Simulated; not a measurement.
# I2O2Br2, LDA with spin-orbit coupling: a self-consistent calculation at fixed positions

Program: an electronic-structure code (development build), plane waves with its own PAW datasets. The cell is a known structure type with other elements put in, at an estimated volume. It was generated, and needn't be a real material.

## Input

Lengths are in Å, energies in eV and positions fractional. Keys for the starting density, mixing and convergence are left out.

```yaml
crystal:
  lattice:
    - [4.098568, 0.0, 0.0]
    - [0.0, 3.552092, 0.0]
    - [0.0, 0.0, 8.146723]
  atoms:
    - { symbol: I, position: [0.0, 0.5, 0.121] }
    - { symbol: I, position: [0.5, 0.0, 0.879] }
    - { symbol: O, position: [0.0, 0.0, 0.97] }
    - { symbol: O, position: [0.5, 0.5, 0.03] }
    - { symbol: Br, position: [0.0, 0.0, 0.345] }
    - { symbol: Br, position: [0.5, 0.5, 0.655] }
kpoints:
  mp_grid: { grid: [5, 5, 3], shift: [0.5, 0.0, 0.5] }
magnetization:
  noncollinear: true
  spin_orbit: true
scf:
  occupations: { method: gaussian, width: 0.0775 }
hamiltonian:
  pseudopotentials: { kind: paw_fr }
  xc: lda
basis:
  ecutwfc: 420
```

## Result

- Free energy: -21206.2334 eV per cell, -3534.3722 eV per atom (its zero depends on the PAW datasets)
- Energy extrapolated to zero smearing: -21206.2291 eV per cell
- Valence electrons: 60
- k-points at the start of the run: 18
- Spin: spinor wavefunctions, with every site's spin moment under 0.01 μB

Electrons near each atom are the smooth valence density's integral over a sphere (radii in Å: I 1.40, O 0.95, Br 1.40). The spheres may overlap, only waves up to 11 Å⁻¹ are summed, and the values aren't ionic charges.

| Atom | Electrons |
|---|---|
| I 1 | 15.34 |
| I 2 | 15.34 |
| O 3 | 5.71 |
| O 4 | 5.71 |
| Br 5 | 6.19 |
| Br 6 | 6.19 |

Long-wave Fourier components of the smooth valence density, as its integral over the cell times exp(-iG·r), in electrons:

| h k l | d, Å | Re | Im |
|---|---|---|---|
| 0 0 1 | 8.147 | 26.8 | 0.00 |
| 0 0 2 | 4.073 | 7.45 | 0.00 |
| 1 0 1 | 3.661 | 0.00 | -20.4 |
| 1 0 -1 | 3.661 | 0.00 | 20.4 |
| 0 1 1 | 3.256 | 0.00 | 11.0 |
| 0 1 -1 | 3.256 | 0.00 | -11.0 |
| 1 0 2 | 2.889 | 0.00 | -11.3 |
| 1 0 -2 | 2.889 | 0.00 | 11.3 |
| 0 0 3 | 2.716 | -0.46 | 0.00 |
| 1 1 0 | 2.684 | -5.55 | 0.00 |
| 1 -1 0 | 2.684 | -5.55 | 0.00 |
| 0 1 2 | 2.677 | 0.00 | 25.3 |
| 0 1 -2 | 2.677 | 0.00 | -25.3 |
| 1 1 1 | 2.550 | -7.01 | 0.00 |

This state isn't known to be the ground state.
